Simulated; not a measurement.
# VF3K, r2SCAN +U with spin-orbit coupling: a self-consistent calculation at fixed positions

Program: an electronic-structure code (development build), plane waves with its own PAW datasets. The cell is a known structure type with other elements put in, at an estimated volume. It was generated, and needn't be a real material.

## Input

Lengths are in Å, energies in eV and positions fractional. Keys for the starting density, mixing and convergence are left out.

```yaml
crystal:
  lattice:
    - [4.18222892, 0.0, 0.0]
    - [0.0, 4.18222892, 0.0]
    - [0.0, 0.0, 4.18222892]
  atoms:
    - { symbol: V, position: [0.0, 0.0, 0.0] }
    - { symbol: F, position: [0.5, 0.0, 0.0] }
    - { symbol: F, position: [0.0, 0.5, 0.0] }
    - { symbol: F, position: [0.0, 0.0, 0.5] }
    - { symbol: K, position: [0.5, 0.5, 0.5] }
kpoints:
  mp_grid: { grid: [4, 4, 4], shift: [0.0, 0.0, 0.0] }
magnetization:
  noncollinear: true
  spin_orbit: true
scf:
  occupations: { method: gaussian, width: 0.0437 }
hamiltonian:
  pseudopotentials: { kind: paw_fr }
  xc: r2scan
  hubbard:
    projectors: all-electron-ortho-atomic
    sites: [{ species: V, l: d, u_eff: 6.77 }]
basis:
  ecutwfc: 500
```

## Result

- Free energy: -6888.0803 eV per cell, -1377.6161 eV per atom (its zero depends on the PAW datasets)
- Energy extrapolated to zero smearing: -6888.0767 eV per cell
- Valence electrons: 43
- k-points at the start of the run: 36 (the crystal's symmetry wasn't imposed)
- Spin: spinor wavefunctions, with every site's spin moment under 0.01 μB

Electrons near each atom are the smooth valence density's integral over a sphere (radii in Å: V 1.40, F 0.96, K 1.40). The spheres may overlap, only waves up to 11 Å⁻¹ are summed, and the values aren't ionic charges.

| Atom | Electrons |
|---|---|
| V 1 | 12.14 |
| F 2 | 6.77 |
| F 3 | 6.77 |
| F 4 | 6.77 |
| K 5 | 7.81 |

Eigenvalues of the Hubbard occupation matrices (spin and orbital together):

- V 1 3d: 0.03 0.03 0.07 0.07 0.08 0.08 0.54 0.54 1.00 1.00

Long-wave Fourier components of the smooth valence density, as its integral over the cell times exp(-iG·r), in electrons:

| h k l | d, Å | Re | Im |
|---|---|---|---|
| 0 0 1 | 4.182 | 9.85 | 0.00 |
| 0 1 0 | 4.182 | 9.85 | 0.00 |
| 1 0 0 | 4.182 | 9.85 | 0.00 |
| 0 1 1 | 2.957 | 7.79 | 0.00 |
| 0 1 -1 | 2.957 | 7.64 | 0.00 |
| 1 0 1 | 2.957 | 7.64 | 0.00 |
| 1 0 -1 | 2.957 | 7.79 | 0.00 |
| 1 1 0 | 2.957 | 7.64 | 0.00 |
| 1 -1 0 | 2.957 | 7.79 | 0.00 |
| 1 1 1 | 2.415 | -11.3 | 0.00 |
| 1 1 -1 | 2.415 | -11.3 | 0.00 |
| 1 -1 1 | 2.415 | -11.3 | 0.00 |
| 1 -1 -1 | 2.415 | -11.3 | 0.00 |
| 0 0 2 | 2.091 | 21.9 | 0.00 |

A later search on this cell and these settings reached a state 902 meV per atom lower, so the state above isn't the ground state.
